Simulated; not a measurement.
# Tl6I2O2, r2SCAN: a self-consistent calculation at fixed positions

Program: an electronic-structure code (development build), plane waves with its own PAW datasets. The cell is a known structure type with other elements put in, at an estimated volume, with no exact symmetry. It was generated, and needn't be a real material.

## Input

Lengths are in Å, energies in eV and positions fractional. Keys for the starting density, mixing and convergence are left out.

```yaml
crystal:
  lattice:
    - [3.66691726, 6.18832965, 0.00052075]
    - [-3.52687791, 6.10747797, 0.0003495]
    - [0.00015322, 0.00044764, 6.44456725]
  atoms:
    - { symbol: Tl, position: [0.137716, 0.192964, 0.232619] }
    - { symbol: Tl, position: [0.806569, 0.394934, 0.755049] }
    - { symbol: Tl, position: [0.712678, 0.142544, 0.267941] }
    - { symbol: Tl, position: [0.881447, 0.856946, 0.739313] }
    - { symbol: Tl, position: [0.182237, 0.669466, 0.257367] }
    - { symbol: Tl, position: [0.325753, 0.874054, 0.704879] }
    - { symbol: I, position: [0.661701, 0.71051, 0.237151] }
    - { symbol: I, position: [0.335208, 0.36452, 0.782936] }
    - { symbol: O, position: [0.970589, 0.994362, 0.991477] }
    - { symbol: O, position: [0.976978, 0.97943, 0.50887] }
kpoints:
  mp_grid: { grid: [3, 3, 3], shift: [0.0, 0.0, 0.0] }
magnetization:
  spin_polarized: false
scf:
  occupations: { method: fermi_dirac }
  lower_state_search: "off"
hamiltonian:
  pseudopotentials: { kind: paw }
  xc: r2scan
basis:
  ecutwfc: 500
```

## Result

- Free energy: -84944.9905 eV per cell, -8494.4991 eV per atom (its zero depends on the PAW datasets)
- Energy extrapolated to zero smearing: -84944.9886 eV per cell
- Valence electrons: 124
- k-points at the start of the run: 14
- Spin: not polarised

Electrons near each atom are the smooth valence density's integral over a sphere (radii in Å: Tl 1.40, I 1.40, O 0.95). The spheres may overlap, only waves up to 11 Å⁻¹ are summed, and the values aren't ionic charges.

| Atom | Electrons |
|---|---|
| Tl 1 | 11.15 |
| Tl 2 | 11.14 |
| Tl 3 | 11.28 |
| Tl 4 | 11.54 |
| Tl 5 | 11.19 |
| Tl 6 | 11.17 |
| I 7 | 15.09 |
| I 8 | 15.09 |
| O 9 | 5.57 |
| O 10 | 5.68 |

Long-wave Fourier components of the smooth valence density, as its integral over the cell times exp(-iG·r), in electrons:

| h k l | d, Å | Re | Im |
|---|---|---|---|
| 0 0 1 | 6.445 | 0.29 | 0.07 |
| 1 0 0 | 6.270 | 11.7 | 2.18 |
| 0 1 0 | 6.148 | 9.13 | 4.64 |
| 1 1 0 | 6.147 | 9.82 | 4.39 |
| 1 0 1 | 4.494 | 7.88 | -1.14 |
| 1 0 -1 | 4.494 | -8.62 | 0.28 |
| 0 1 1 | 4.448 | 1.70 | -8.94 |
| 1 1 1 | 4.448 | -10.3 | 4.63 |
| 0 1 -1 | 4.448 | -10.7 | -0.15 |
| 1 1 -1 | 4.448 | 3.21 | -2.52 |
| 1 -1 0 | 3.596 | 18.1 | 5.35 |
| 2 1 0 | 3.596 | 18.5 | 5.32 |
| 1 2 0 | 3.526 | 16.1 | 0.53 |
| 0 0 2 | 3.222 | -54.1 | -1.16 |

This state isn't known to be the ground state.
